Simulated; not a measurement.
# Mg3GaF6, a composed functional: a self-consistent calculation at fixed positions

Program: an electronic-structure code (development build), plane waves with its own PAW datasets. The cell is a known structure type with other elements put in, then strained and with its atoms displaced. It was generated, and needn't be a real material.

## Input

Lengths are in Å, energies in eV and positions fractional. Keys for the starting density, mixing and convergence are left out.

```yaml
crystal:
  lattice:
    - [-0.060821, 3.889924, 4.111918]
    - [3.594556, 0.121341, 3.929755]
    - [3.676077, 3.789282, 0.03982]
  atoms:
    - { symbol: Mg, position: [0.257626, 0.24974, 0.242904] }
    - { symbol: Mg, position: [0.74419, 0.754082, 0.744085] }
    - { symbol: Mg, position: [0.986736, 0.996208, 0.001952] }
    - { symbol: Ga, position: [0.500103, 0.500362, 0.493583] }
    - { symbol: F, position: [0.703534, 0.291782, 0.286366] }
    - { symbol: F, position: [0.284228, 0.698525, 0.2974] }
    - { symbol: F, position: [0.281747, 0.698749, 0.710414] }
    - { symbol: F, position: [0.709599, 0.285858, 0.705372] }
    - { symbol: F, position: [0.291966, 0.289569, 0.705228] }
    - { symbol: F, position: [0.708616, 0.716136, 0.289613] }
kpoints:
  mp_grid: { grid: [2, 3, 3], shift: [0, 0, 0] }
magnetization:
  spin_polarized: false
scf:
  occupations: { method: fermi_dirac, width: 0.1205 }
hamiltonian:
  pseudopotentials: { kind: paw }
  xc:
    exchange: hjs_pbesol
    correlation: pbesol
    exx: { coeff: 0.312, omega: 0.254 }
basis:
  ecutwfc: 420
```

## Result

The hybrid ran on the mesh above. Its free energy and density were then corrected to a 4×4×4 mesh, by adding the change that a PBEsol run showed between the two meshes.

- Free energy: -14322.4459 eV per cell, -1432.2446 eV per atom (its zero depends on the PAW datasets)
- Valence electrons: 85
- k-points at the start of the run: 10
- Spin: not polarised

Electrons near each atom are the smooth valence density's integral over a sphere (radii in Å: Mg 1.40, Ga 1.40, F 0.96). The spheres may overlap, only waves up to 11 Å⁻¹ are summed, and the values aren't ionic charges.

| Atom | Electrons |
|---|---|
| Mg 1 | 8.79 |
| Mg 2 | 8.80 |
| Mg 3 | 8.94 |
| Ga 4 | 20.18 |
| F 5 | 7.05 |
| F 6 | 7.01 |
| F 7 | 7.05 |
| F 8 | 6.99 |
| F 9 | 6.92 |
| F 10 | 6.90 |

Long-wave Fourier components of the smooth valence density, as its integral over the cell times exp(-iG·r), in electrons:

| h k l | d, Å | Re | Im |
|---|---|---|---|
| 1 0 0 | 4.521 | -12.5 | 0.47 |
| 1 1 1 | 4.429 | -11.6 | -0.12 |
| 0 0 1 | 4.377 | -12.3 | -0.55 |
| 0 1 0 | 4.253 | -12.1 | -0.02 |
| 1 1 0 | 3.994 | 15.7 | 3.04 |
| 1 0 1 | 3.774 | 15.8 | 1.15 |
| 0 1 1 | 3.664 | 15.7 | 0.07 |
| 2 1 1 | 2.825 | 21.0 | 2.53 |
| 1 0 -1 | 2.752 | 21.0 | -0.18 |
| 0 1 -1 | 2.668 | 21.1 | -0.80 |
| 1 2 1 | 2.651 | 20.9 | 1.58 |
| 1 1 2 | 2.638 | 20.9 | 0.88 |
| 1 -1 0 | 2.620 | 20.8 | 0.78 |
| 2 1 0 | 2.440 | 1.97 | 0.69 |

This state isn't known to be the ground state.
